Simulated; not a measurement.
# I2Sb2Se3Mn2, PBE: a self-consistent calculation at fixed positions

Program: an electronic-structure code (development build), plane waves with its own PAW datasets. The cell is a crystal's, with a point defect. It was generated, and needn't be a real material.

## Input

Lengths are in Å, energies in eV and positions fractional. Keys for the starting density, mixing and convergence are left out.

```yaml
crystal:
  lattice:
    - [0.016391, 4.007414, 0.022415]
    - [6.541616, -1.976661, -0.048822]
    - [0.277342, -0.0552, -10.011768]
  atoms:
    - { symbol: I, position: [0.373534, 0.718527, 0.926309] }
    - { symbol: I, position: [0.616905, 0.265391, 0.087481] }
    - { symbol: Sb, position: [0.304126, 0.595004, 0.319123] }
    - { symbol: Sb, position: [0.714815, 0.424481, 0.679566] }
    - { symbol: Se, position: [0.054451, 0.141847, 0.738432] }
    - { symbol: Se, position: [0.3531, 0.726355, 0.561103] }
    - { symbol: Se, position: [0.645104, 0.270616, 0.440751] }
    - { symbol: Mn, position: [0.023075, 0.005548, 0.494694] }
    - { symbol: Mn, position: [0.986877, 0.003276, 0.000328] }
kpoints:
  mp_grid: { grid: [5, 3, 2], shift: [0.0, 0.0, 0.5] }
magnetization:
  spin_polarized: false
scf:
  occupations: { method: fermi_dirac }
  lower_state_search: "off"
hamiltonian:
  pseudopotentials: { kind: paw }
  xc: pbe
basis:
  ecutwfc: 420
```

## Result

- Free energy: -52196.3868 eV per cell, -5799.5985 eV per atom (its zero depends on the PAW datasets)
- Energy extrapolated to zero smearing: -52196.0707 eV per cell
- Valence electrons: 142
- k-points at the start of the run: 15
- Spin: not polarised

Electrons near each atom are the smooth valence density's integral over a sphere (radii in Å: I 1.40, Sb 1.40, Se 1.40, Mn 1.40). The spheres may overlap, only waves up to 11 Å⁻¹ are summed, and the values aren't ionic charges.

| Atom | Electrons |
|---|---|
| I 1 | 15.07 |
| I 2 | 15.07 |
| Sb 3 | 12.88 |
| Sb 4 | 12.94 |
| Se 5 | 14.92 |
| Se 6 | 14.96 |
| Se 7 | 14.94 |
| Mn 8 | 14.02 |
| Mn 9 | 14.00 |

Long-wave Fourier components of the smooth valence density, as its integral over the cell times exp(-iG·r), in electrons:

| h k l | d, Å | Re | Im |
|---|---|---|---|
| 0 0 1 | 10.009 | -13.5 | 13.7 |
| 0 1 0 | 6.546 | 5.72 | -10.9 |
| 0 1 1 | 5.565 | 6.70 | 8.06 |
| 0 1 -1 | 5.396 | 9.87 | -6.08 |
| 0 0 2 | 5.005 | 31.4 | -2.75 |
| 0 1 2 | 4.042 | 9.90 | 9.18 |
| 0 1 -2 | 3.913 | 36.1 | 10.1 |
| 1 0 0 | 3.841 | -3.34 | -5.19 |
| 1 -1 0 | 3.822 | -2.77 | 6.75 |
| 1 -1 -1 | 3.596 | 9.57 | -7.90 |
| 1 0 -1 | 3.587 | -0.80 | -10.9 |
| 1 0 1 | 3.585 | 1.93 | 14.8 |
| 1 -1 1 | 3.547 | 1.17 | 13.2 |
| 0 0 3 | 3.337 | 12.4 | -12.1 |

This state isn't known to be the ground state.
